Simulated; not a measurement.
# CsH, PBE with spin-orbit coupling: a self-consistent calculation at fixed positions

Program: an electronic-structure code (development build), plane waves with its own PAW datasets. The cell is a known structure type with other elements put in, at an estimated volume. It was generated, and needn't be a real material.

## Input

Lengths are in Å, energies in eV and positions fractional. Keys for the starting density, mixing and convergence are left out.

```yaml
crystal:
  lattice:
    - [0.0, 2.995805, 2.995805]
    - [2.995805, 0.0, 2.995805]
    - [2.995805, 2.995805, 0.0]
  atoms:
    - { symbol: Cs, position: [0.0, 0.0, 0.0] }
    - { symbol: H, position: [0.5, 0.5, 0.5] }
kpoints:
  mp_grid: { grid: [5, 5, 5], shift: [0.0, 0.0, 0.0] }
magnetization:
  noncollinear: true
  spin_orbit: true
scf:
  occupations: { method: cold, width: 0.1398 }
hamiltonian:
  pseudopotentials: { kind: paw_fr }
  xc: pbe
basis:
  ecutwfc: 420
```

## Result

- Free energy: -5691.1153 eV per cell, -2845.5577 eV per atom (its zero depends on the PAW datasets)
- Energy extrapolated to zero smearing: -5691.1153 eV per cell
- Valence electrons: 10
- k-points at the start of the run: 10
- Spin: spinor wavefunctions, with every site's spin moment under 0.01 μB

Electrons near each atom are the smooth valence density's integral over a sphere (radii in Å: Cs 1.40, H 0.66). The spheres may overlap, only waves up to 11 Å⁻¹ are summed, and the values aren't ionic charges.

| Atom | Electrons |
|---|---|
| Cs 1 | 6.70 |
| H 2 | 0.62 |

Long-wave Fourier components of the smooth valence density, as its integral over the cell times exp(-iG·r), in electrons:

| h k l | d, Å | Re | Im |
|---|---|---|---|
| 0 1 0 | 3.459 | 2.89 | 0.00 |
| 1 0 0 | 3.459 | 2.89 | 0.00 |
| 1 1 1 | 3.459 | 2.89 | 0.00 |
| 0 0 1 | 3.459 | 2.89 | 0.00 |
| 0 1 1 | 2.996 | 3.89 | 0.00 |
| 1 0 1 | 2.996 | 3.89 | 0.00 |
| 1 1 0 | 2.996 | 3.89 | 0.00 |
| 0 1 -1 | 2.118 | 1.40 | 0.00 |
| 1 0 -1 | 2.118 | 1.40 | 0.00 |
| 1 1 2 | 2.118 | 1.40 | 0.00 |
| 1 2 1 | 2.118 | 1.40 | 0.00 |
| 1 -1 0 | 2.118 | 1.40 | 0.00 |
| 2 1 1 | 2.118 | 1.40 | 0.00 |
| 0 1 2 | 1.806 | -0.17 | 0.00 |

This state isn't known to be the ground state.
